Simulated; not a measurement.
# Sb2Ni2Sm, PBE: a self-consistent calculation at fixed positions

Program: an electronic-structure code (development build), plane waves with its own PAW datasets. The cell is strained, with displaced atoms. It was generated, and needn't be a real material.

## Input

Lengths are in Å, energies in eV and positions fractional. Keys for the starting density, mixing and convergence are left out.

```yaml
crystal:
  lattice:
    - [0.070863, 4.244455, 0.02807]
    - [4.342583, 0.070863, 0.008377]
    - [2.197082, 2.125353, -4.901251]
  atoms:
    - { symbol: Sb, position: [0.365119, 0.362474, 0.251682] }
    - { symbol: Sb, position: [0.624663, 0.62726, 0.756962] }
    - { symbol: Ni, position: [0.753271, 0.246057, 0.489508] }
    - { symbol: Ni, position: [0.266263, 0.758768, 0.498309] }
    - { symbol: Sm, position: [0.991649, 0.006394, 0.99885] }
kpoints:
  mp_grid: { grid: [5, 5, 4], shift: [0.0, 0.5, 0.0] }
magnetization:
  spin_polarized: true
scf:
  occupations: { method: fermi_dirac, width: 0.038 }
hamiltonian:
  pseudopotentials: { kind: paw }
  xc: pbe
basis:
  ecutwfc: 420
```

## Result

- Free energy: -32894.4243 eV per cell, -6578.8849 eV per atom (its zero depends on the PAW datasets)
- Energy extrapolated to zero smearing: -32894.4038 eV per cell
- Valence electrons: 82
- k-points at the start of the run: 51
- Spin: collinear
- Total spin moment of the cell: about 5.7 μB

Electrons near each atom are the smooth valence density's integral over a sphere (radii in Å: Sb 1.40, Ni 1.38, Sm 1.40). The spheres may overlap, only waves up to 11 Å⁻¹ are summed, and the values aren't ionic charges. The spin moments are the program's own, from other spheres that don't overlap.

| Atom | Electrons | Spin moment, μB |
|---|---|---|
| Sb 1 | 13.65 | -0.01 |
| Sb 2 | 13.61 | -0.01 |
| Ni 3 | 17.93 | -0.03 |
| Ni 4 | 17.93 | -0.03 |
| Sm 5 | 13.83 | 5.57 |

Long-wave Fourier components of the smooth valence density, as its integral over the cell times exp(-iG·r), in electrons:

| h k l | d, Å | Re | Im |
|---|---|---|---|
| 0 0 1 | 4.919 | -19.5 | -1.16 |
| 0 1 0 | 3.977 | -2.39 | -0.93 |
| 0 1 1 | 3.966 | -7.34 | -0.50 |
| 1 0 0 | 3.914 | -5.09 | 0.18 |
| 1 0 1 | 3.877 | -2.92 | 0.52 |
| 1 1 1 | 3.085 | -0.49 | 1.92 |
| 1 -1 0 | 2.985 | -0.97 | 2.07 |
| 1 1 0 | 2.628 | 31.7 | -1.94 |
| 0 1 -1 | 2.621 | 18.7 | 0.34 |
| 0 1 2 | 2.612 | 20.1 | -0.27 |
| 1 0 -1 | 2.611 | 19.0 | 0.98 |
| 1 1 2 | 2.600 | 34.2 | 0.21 |
| 1 0 2 | 2.578 | 15.2 | 0.23 |
| 1 -1 -1 | 2.560 | 32.8 | -1.48 |

This state isn't known to be the ground state. An open f shell has many self-consistent states, and a run often ends in a higher one.
